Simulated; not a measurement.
# Si4Yb2Ni2, PBE +U: a self-consistent calculation at fixed positions

Program: an electronic-structure code (development build), plane waves with its own PAW datasets. The cell is a known structure type with other elements put in, at an estimated volume. It was generated, and needn't be a real material.

## Input

Lengths are in Å, energies in eV and positions fractional. Keys for the starting density, mixing and convergence are left out.

```yaml
crystal:
  lattice:
    - [3.92185908, 0.0, 0.0]
    - [1.96092954, -7.90097909, 0.0]
    - [0.0, 0.0, -3.85489326]
  atoms:
    - { symbol: Si, position: [0.2638, 0.4724, 0.25] }
    - { symbol: Si, position: [0.7362, 0.5276, 0.75] }
    - { symbol: Yb, position: [0.1117, 0.7766, 0.75], spin: 1.0 }
    - { symbol: Yb, position: [0.8883, 0.2234, 0.25], spin: 1.0 }
    - { symbol: Si, position: [0.4456, 0.1088, 0.75] }
    - { symbol: Si, position: [0.5544, 0.8912, 0.25] }
    - { symbol: Ni, position: [0.6827, 0.6346, 0.25], spin: 2.0 }
    - { symbol: Ni, position: [0.3173, 0.3654, 0.75], spin: 2.0 }
kpoints:
  mp_grid: { grid: [5, 3, 5], shift: [0.5, 0.5, 0.0] }
magnetization:
  spin_polarized: true
scf:
  occupations: { method: gaussian, width: 0.0387 }
hamiltonian:
  pseudopotentials: { kind: paw }
  xc: pbe
  hubbard:
    projectors: all-electron-ortho-atomic
    sites:
      - { species: Ni, l: d, u_eff: 1.73 }
      - { species: Yb, l: f, u_eff: 2.75 }
basis:
  ecutwfc: 420
```

## Result

- Free energy: -41813.7522 eV per cell, -5226.7190 eV per atom (its zero depends on the PAW datasets)
- Energy extrapolated to zero smearing: -41813.7515 eV per cell
- Valence electrons: 100
- k-points at the start of the run: 24
- Spin: collinear, with every site's spin moment under 0.01 μB

Electrons near each atom are the smooth valence density's integral over a sphere (radii in Å: Si 1.40, Yb 1.40, Ni 1.38). The spheres may overlap, only waves up to 11 Å⁻¹ are summed, and the values aren't ionic charges.

| Atom | Electrons |
|---|---|
| Si 1 | 4.13 |
| Si 2 | 4.13 |
| Yb 3 | 22.25 |
| Yb 4 | 22.25 |
| Si 5 | 3.72 |
| Si 6 | 3.72 |
| Ni 7 | 18.75 |
| Ni 8 | 18.75 |

Long-wave Fourier components of the smooth valence density, as its integral over the cell times exp(-iG·r), in electrons:

| h k l | d, Å | Re | Im |
|---|---|---|---|
| 0 1 0 | 7.901 | -16.7 | 0.00 |
| 0 2 0 | 3.950 | -35.1 | 0.00 |
| 1 0 0 | 3.806 | 12.3 | 0.00 |
| 1 1 0 | 3.806 | 12.3 | 0.00 |
| 0 1 1 | 3.465 | -11.9 | 0.00 |
| 0 1 -1 | 3.465 | 11.9 | 0.00 |
| 1 -1 0 | 3.146 | 8.86 | 0.00 |
| 1 2 0 | 3.146 | 8.87 | 0.00 |
| 0 2 1 | 2.759 | -34.0 | 0.00 |
| 0 2 -1 | 2.759 | 34.0 | 0.00 |
| 1 0 1 | 2.708 | 42.5 | 0.00 |
| 1 0 -1 | 2.708 | -42.5 | 0.00 |
| 1 1 1 | 2.708 | -42.5 | 0.00 |
| 1 1 -1 | 2.708 | 42.5 | 0.00 |

This state isn't known to be the ground state.
